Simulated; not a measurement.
# VAgCs2Cl6, PBEsol: a self-consistent calculation at fixed positions

Program: an electronic-structure code (development build), plane waves with its own PAW datasets. The cell is a known structure type with other elements put in, at an estimated volume. It was generated, and needn't be a real material.

## Input

Lengths are in Å, energies in eV and positions fractional. Keys for the starting density, mixing and convergence are left out.

```yaml
crystal:
  lattice:
    - [0.0, 5.296127, 5.296127]
    - [5.296127, 0.0, 5.296127]
    - [5.296127, 5.296127, 0.0]
  atoms:
    - { symbol: V, position: [0.0, 0.0, 0.0] }
    - { symbol: Ag, position: [0.5, 0.5, 0.5] }
    - { symbol: Cs, position: [0.75, 0.75, 0.75] }
    - { symbol: Cs, position: [0.25, 0.25, 0.25] }
    - { symbol: Cl, position: [0.7522, 0.7522, 0.2478] }
    - { symbol: Cl, position: [0.2478, 0.2478, 0.7522] }
    - { symbol: Cl, position: [0.2478, 0.7522, 0.7522] }
    - { symbol: Cl, position: [0.7522, 0.2478, 0.2478] }
    - { symbol: Cl, position: [0.7522, 0.2478, 0.7522] }
    - { symbol: Cl, position: [0.2478, 0.7522, 0.2478] }
kpoints:
  mp_grid: { grid: [3, 3, 3], shift: [0.0, 0.0, 0.0] }
magnetization:
  spin_polarized: false
scf:
  occupations: { method: fermi_dirac, width: 0.0223 }
  lower_state_search: "off"
hamiltonian:
  pseudopotentials: { kind: paw }
  xc: pbesol
basis:
  ecutwfc: 420
```

## Result

- Free energy: -27955.9129 eV per cell, -2795.5913 eV per atom (its zero depends on the PAW datasets)
- Energy extrapolated to zero smearing: -27955.8811 eV per cell
- Valence electrons: 92
- k-points at the start of the run: 4
- Spin: not polarised

Electrons near each atom are the smooth valence density's integral over a sphere (radii in Å: V 1.40, Ag 1.40, Cs 1.40, Cl 1.28). The spheres may overlap, only waves up to 11 Å⁻¹ are summed, and the values aren't ionic charges.

| Atom | Electrons |
|---|---|
| V 1 | 11.53 |
| Ag 2 | 17.88 |
| Cs 3 | 6.67 |
| Cs 4 | 6.67 |
| Cl 5 | 6.15 |
| Cl 6 | 6.15 |
| Cl 7 | 6.15 |
| Cl 8 | 6.15 |
| Cl 9 | 6.15 |
| Cl 10 | 6.15 |

Long-wave Fourier components of the smooth valence density, as its integral over the cell times exp(-iG·r), in electrons:

| h k l | d, Å | Re | Im |
|---|---|---|---|
| 0 0 1 | 6.115 | -5.20 | 0.00 |
| 0 1 0 | 6.115 | -5.20 | 0.00 |
| 1 0 0 | 6.115 | -5.20 | 0.00 |
| 1 1 1 | 6.115 | -5.20 | 0.00 |
| 0 1 1 | 5.296 | 26.3 | 0.00 |
| 1 0 1 | 5.296 | 26.3 | 0.00 |
| 1 1 0 | 5.296 | 26.3 | 0.00 |
| 0 1 -1 | 3.745 | 23.2 | 0.00 |
| 1 0 -1 | 3.745 | 23.2 | 0.00 |
| 1 1 2 | 3.745 | 23.2 | 0.00 |
| 1 2 1 | 3.745 | 23.2 | 0.00 |
| 1 -1 0 | 3.745 | 23.2 | 0.00 |
| 2 1 1 | 3.745 | 23.2 | 0.00 |
| 0 1 2 | 3.194 | -4.76 | 0.00 |

This state isn't known to be the ground state.
